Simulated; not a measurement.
# F6KVCs2, PBE: a self-consistent calculation at fixed positions

Program: an electronic-structure code (development build), plane waves with its own PAW datasets. The cell matches entry 1534152 of the Crystallography Open Database, at 1.042 times its volume per atom.

## Input

Lengths are in Å, energies in eV and positions fractional. Keys for the starting density, mixing and convergence are left out.

```yaml
crystal:
  lattice:
    - [0.0, 4.585607, 4.585607]
    - [4.585607, 0.0, 4.585607]
    - [4.585607, 4.585607, 0.0]
  atoms:
    - { symbol: F, position: [0.785, 0.215, 0.215] }
    - { symbol: F, position: [0.215, 0.785, 0.215] }
    - { symbol: F, position: [0.215, 0.785, 0.785] }
    - { symbol: F, position: [0.785, 0.215, 0.785] }
    - { symbol: F, position: [0.215, 0.215, 0.785] }
    - { symbol: F, position: [0.785, 0.785, 0.215] }
    - { symbol: K, position: [0.5, 0.5, 0.5] }
    - { symbol: V, position: [0.0, 0.0, 0.0] }
    - { symbol: Cs, position: [0.25, 0.25, 0.25] }
    - { symbol: Cs, position: [0.75, 0.75, 0.75] }
kpoints:
  mp_grid: { grid: [4, 4, 4], shift: [0.0, 0.0, 0.0] }
magnetization:
  spin_polarized: false
scf:
  occupations: { method: fermi_dirac }
  lower_state_search: "off"
hamiltonian:
  pseudopotentials: { kind: paw }
  xc: pbe
basis:
  ecutwfc: 420
```

## Result

- Free energy: -20653.4793 eV per cell, -2065.3479 eV per atom (its zero depends on the PAW datasets)
- Energy extrapolated to zero smearing: -20653.2900 eV per cell
- Valence electrons: 82
- k-points at the start of the run: 8
- Spin: not polarised

Electrons near each atom are the smooth valence density's integral over a sphere (radii in Å: F 0.96, K 1.40, V 1.40, Cs 1.40). The spheres may overlap, only waves up to 11 Å⁻¹ are summed, and the values aren't ionic charges.

| Atom | Electrons |
|---|---|
| F 1 | 6.70 |
| F 2 | 6.70 |
| F 3 | 6.70 |
| F 4 | 6.70 |
| F 5 | 6.70 |
| F 6 | 6.70 |
| K 7 | 7.88 |
| V 8 | 12.74 |
| Cs 9 | 6.69 |
| Cs 10 | 6.69 |

Long-wave Fourier components of the smooth valence density, as its integral over the cell times exp(-iG·r), in electrons:

| h k l | d, Å | Re | Im |
|---|---|---|---|
| 0 0 1 | 5.295 | 12.3 | 0.00 |
| 0 1 0 | 5.295 | 12.3 | 0.00 |
| 1 0 0 | 5.295 | 12.3 | 0.00 |
| 1 1 1 | 5.295 | 12.3 | 0.00 |
| 0 1 1 | 4.586 | 20.2 | 0.00 |
| 1 0 1 | 4.586 | 20.2 | 0.00 |
| 1 1 0 | 4.586 | 20.2 | 0.00 |
| 0 1 -1 | 3.243 | 11.7 | 0.00 |
| 1 0 -1 | 3.243 | 11.7 | 0.00 |
| 1 1 2 | 3.243 | 11.7 | 0.00 |
| 1 2 1 | 3.243 | 11.7 | 0.00 |
| 1 -1 0 | 3.243 | 11.7 | 0.00 |
| 2 1 1 | 3.243 | 11.7 | 0.00 |
| 0 1 2 | 2.765 | 1.19 | 0.00 |

This state isn't known to be the ground state.
